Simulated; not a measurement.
# In3Lu9N3, PBEsol: a self-consistent calculation at fixed positions

Program: an electronic-structure code (development build), plane waves with its own PAW datasets. The cell is a slab in vacuum. It was generated, and needn't be a real material.

## Input

Lengths are in Å, energies in eV and positions fractional. Keys for the starting density, mixing and convergence are left out.

```yaml
crystal:
  lattice:
    - [4.673989, 0.0, 0.0]
    - [-0.017534, 4.690439, 0.0]
    - [0.0, 0.0, 26.19485622]
  atoms:
    - { symbol: In, position: [0.983627, 0.995982, 0.27300748] }
    - { symbol: In, position: [0.996351, 0.987467, 0.45256689] }
    - { symbol: In, position: [0.013956, 0.016075, 0.63669164] }
    - { symbol: Lu, position: [0.981458, 0.461268, 0.35657486] }
    - { symbol: Lu, position: [0.975474, 0.519781, 0.53999575] }
    - { symbol: Lu, position: [0.028484, 0.530272, 0.72275174] }
    - { symbol: Lu, position: [0.514592, 0.528487, 0.28238486] }
    - { symbol: Lu, position: [0.485791, 0.510241, 0.45271897] }
    - { symbol: Lu, position: [0.519343, 0.49264, 0.63889225] }
    - { symbol: Lu, position: [0.478346, 0.014635, 0.36842363] }
    - { symbol: Lu, position: [0.53214, 0.994695, 0.53728974] }
    - { symbol: Lu, position: [0.524061, 0.02344, 0.72278605] }
    - { symbol: "N", position: [0.501322, 0.490425, 0.36121903] }
    - { symbol: "N", position: [0.469783, 0.503354, 0.54633235] }
    - { symbol: "N", position: [0.536066, 0.509894, 0.72699252] }
kpoints:
  mp_grid: { grid: [4, 4, 1], shift: [0.0, 0.0, 0.0] }
magnetization:
  spin_polarized: false
scf:
  occupations: { method: fermi_dirac }
hamiltonian:
  pseudopotentials: { kind: paw }
  xc: pbesol
basis:
  ecutwfc: 420
```

## Result

- Free energy: -149225.8077 eV per cell, -9948.3872 eV per atom (its zero depends on the PAW datasets)
- Energy extrapolated to zero smearing: -149225.6898 eV per cell
- Valence electrons: 279
- k-points at the start of the run: 10
- Spin: not polarised

Electrons near each atom are the smooth valence density's integral over a sphere (radii in Å: In 1.40, Lu 1.40, N 1.02). The spheres may overlap, only waves up to 11 Å⁻¹ are summed, and the values aren't ionic charges.

| Atom | Electrons |
|---|---|
| In 1 | 11.50 |
| In 2 | 11.62 |
| In 3 | 11.57 |
| Lu 4 | 23.08 |
| Lu 5 | 23.00 |
| Lu 6 | 22.95 |
| Lu 7 | 23.07 |
| Lu 8 | 22.99 |
| Lu 9 | 22.98 |
| Lu 10 | 23.05 |
| Lu 11 | 22.99 |
| Lu 12 | 22.95 |
| N 13 | 4.98 |
| N 14 | 4.82 |
| N 15 | 4.82 |

Long-wave Fourier components of the smooth valence density, as its integral over the cell times exp(-iG·r), in electrons:

| h k l | d, Å | Re | Im |
|---|---|---|---|
| 0 0 1 | 26.195 | -165 | 6.33 |
| 0 0 2 | 13.097 | -21.7 | 7.12 |
| 0 0 3 | 8.732 | 58.1 | -16.5 |
| 0 0 4 | 6.549 | 24.9 | -5.89 |
| 0 0 5 | 5.239 | -50.1 | 38.4 |
| 0 1 0 | 4.690 | -43.7 | 1.42 |
| 1 0 0 | 4.674 | -44.3 | 9.62 |
| 0 1 1 | 4.617 | 23.9 | 2.53 |
| 0 1 -1 | 4.617 | 26.9 | -3.37 |
| 1 0 1 | 4.601 | 27.1 | -3.81 |
| 1 0 -1 | 4.601 | 28.9 | -8.34 |
| 0 1 2 | 4.416 | 11.0 | 1.85 |
| 0 1 -2 | 4.416 | 2.40 | 1.52 |
| 1 0 2 | 4.402 | 5.54 | -1.99 |

This state isn't known to be the ground state.
